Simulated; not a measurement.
# ZnEu, a composed functional: a self-consistent calculation at fixed positions

Program: an electronic-structure code (development build), plane waves with its own PAW datasets. The cell is a known structure type with other elements put in, then strained and with its atoms displaced. It was generated, and needn't be a real material.

## Input

Lengths are in Å, energies in eV and positions fractional. Keys for the starting density, mixing and convergence are left out.

```yaml
crystal:
  lattice:
    - [3.709583, -0.058062, -0.007014]
    - [-0.058062, 3.641126, -0.031549]
    - [-0.007014, -0.031549, 3.675075]
  atoms:
    - { symbol: Zn, position: [0.501047, 0.551366, 0.549453] }
    - { symbol: Eu, position: [0.018567, 0.013639, 0.943611], spin: 7.0 }
kpoints:
  mp_grid: { grid: [3, 3, 3], shift: [0, 0, 0] }
magnetization:
  spin_polarized: true
scf:
  occupations: { method: fermi_dirac, width: 0.0896 }
hamiltonian:
  pseudopotentials: { kind: paw }
  xc:
    exchange: pbe
    correlation: pbe
    exx: { coeff: 0.421, omega: 0.336 }
basis:
  ecutwfc: 420
```

## Result

The hybrid ran on the mesh above. Its free energy and density were then corrected to a 5×5×5 mesh, by adding the change that a PBE run showed between the two meshes.

- Free energy: -12089.2192 eV per cell, -6044.6096 eV per atom (its zero depends on the PAW datasets)
- Valence electrons: 29
- k-points at the start of the run: 14
- Spin: collinear
- Total spin moment of the cell: about 7.8 μB

Electrons near each atom are the smooth valence density's integral over a sphere (radii in Å: Zn 1.40, Eu 1.40). The spheres may overlap, only waves up to 11 Å⁻¹ are summed, and the values aren't ionic charges. The spin moments are the program's own, from other spheres that don't overlap.

| Atom | Electrons | Spin moment, μB |
|---|---|---|
| Zn 1 | 11.21 | 0.08 |
| Eu 2 | 14.98 | 6.98 |

Long-wave Fourier components of the smooth valence density, as its integral over the cell times exp(-iG·r), in electrons:

| h k l | d, Å | Re | Im |
|---|---|---|---|
| 1 0 0 | 3.708 | 2.00 | -1.28 |
| 0 0 1 | 3.675 | 1.81 | 6.86 |
| 0 1 0 | 3.639 | 2.46 | 2.00 |
| 1 -1 0 | 2.639 | 16.1 | 2.18 |
| 1 0 -1 | 2.616 | 15.1 | -1.56 |
| 0 1 -1 | 2.608 | 15.6 | -3.75 |
| 1 0 1 | 2.605 | 15.7 | -0.41 |
| 0 1 1 | 2.564 | 14.3 | -2.33 |
| 1 1 0 | 2.557 | 15.5 | -4.18 |
| 1 -1 1 | 2.154 | -0.24 | 2.16 |
| 1 -1 -1 | 2.134 | 0.88 | -6.51 |
| 1 1 -1 | 2.114 | -0.97 | -3.43 |
| 1 1 1 | 2.084 | 1.20 | 4.95 |
| 2 0 0 | 1.854 | 11.2 | -1.31 |

This state isn't known to be the ground state.
